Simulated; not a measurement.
# BaB2O5Cu, r2SCAN: a self-consistent calculation at fixed positions

Program: an electronic-structure code (development build), plane waves with its own PAW datasets. The cell is strained, with displaced atoms. It was generated, and needn't be a real material. It carries a charge of -1 e.

## Input

Lengths are in Å, energies in eV and positions fractional. Keys for the starting density, mixing and convergence are left out.

```yaml
crystal:
  lattice:
    - [3.228963, 4.512125, -0.036231]
    - [3.208045, -4.497323, 0.000682]
    - [0.44323, 0.016871, -3.80629]
  atoms:
    - { symbol: Ba, position: [0.04554, 0.006669, 0.976907] }
    - { symbol: B, position: [0.477899, 0.853767, 0.57983] }
    - { symbol: B, position: [0.166814, 0.537746, 0.379467] }
    - { symbol: O, position: [0.210418, 0.736423, 0.487701] }
    - { symbol: O, position: [0.532578, 0.108154, 0.736123] }
    - { symbol: O, position: [0.933468, 0.485428, 0.253152] }
    - { symbol: O, position: [0.662893, 0.764946, 0.550151] }
    - { symbol: O, position: [0.264141, 0.343717, 0.507068] }
    - { symbol: Cu, position: [0.594565, 0.405576, 0.542608] }
kpoints:
  mp_grid: { grid: [4, 4, 5], shift: [0.0, 0.0, 0.0] }
magnetization:
  spin_polarized: false
scf:
  occupations: { method: tetrahedron }
  lower_state_search: "off"
hamiltonian:
  pseudopotentials: { kind: paw }
  xc: r2scan
total_charge: -1
basis:
  ecutwfc: 500
```

## Result

- Free energy: -15746.3309 eV per cell, -1749.5923 eV per atom (its zero depends on the PAW datasets)
- Valence electrons: 66
- k-points at the start of the run: 42
- Spin: not polarised

Electrons near each atom are the smooth valence density's integral over a sphere (radii in Å: Ba 1.40, B 1.15, O 0.95, Cu 1.40). The spheres may overlap, only waves up to 11 Å⁻¹ are summed, and the values aren't ionic charges.

| Atom | Electrons |
|---|---|
| Ba 1 | 7.47 |
| B 2 | 5.01 |
| B 3 | 6.48 |
| O 4 | 6.28 |
| O 5 | 5.94 |
| O 6 | 5.92 |
| O 7 | 6.03 |
| O 8 | 5.99 |
| Cu 9 | 20.30 |

Long-wave Fourier components of the smooth valence density, as the integral over the cell of the density times exp(-iG·r), in electrons:

| h k l | d, Å | Re | Im |
|---|---|---|---|
| 1 0 0 | 5.221 | -11.2 | 2.96 |
| 0 1 0 | 5.203 | -12.7 | -5.45 |
| 1 -1 0 | 4.505 | 3.12 | -13.5 |
| 0 0 1 | 3.804 | -28.6 | 5.98 |
| 1 0 1 | 3.238 | 15.1 | -16.7 |
| 0 1 1 | 3.218 | 22.0 | 8.88 |
| 1 1 0 | 3.195 | 6.88 | 2.67 |
| 0 1 -1 | 2.942 | 13.9 | -4.54 |
| 1 0 -1 | 2.933 | 20.1 | 10.3 |
| 1 -1 1 | 2.918 | 0.04 | 10.9 |
| 1 -1 -1 | 2.894 | -6.81 | 3.04 |
| 2 -1 0 | 2.722 | 3.35 | 12.4 |
| 1 -2 0 | 2.714 | 7.78 | 13.7 |
| 2 0 0 | 2.610 | 4.63 | -18.2 |

This state isn't known to be the ground state.
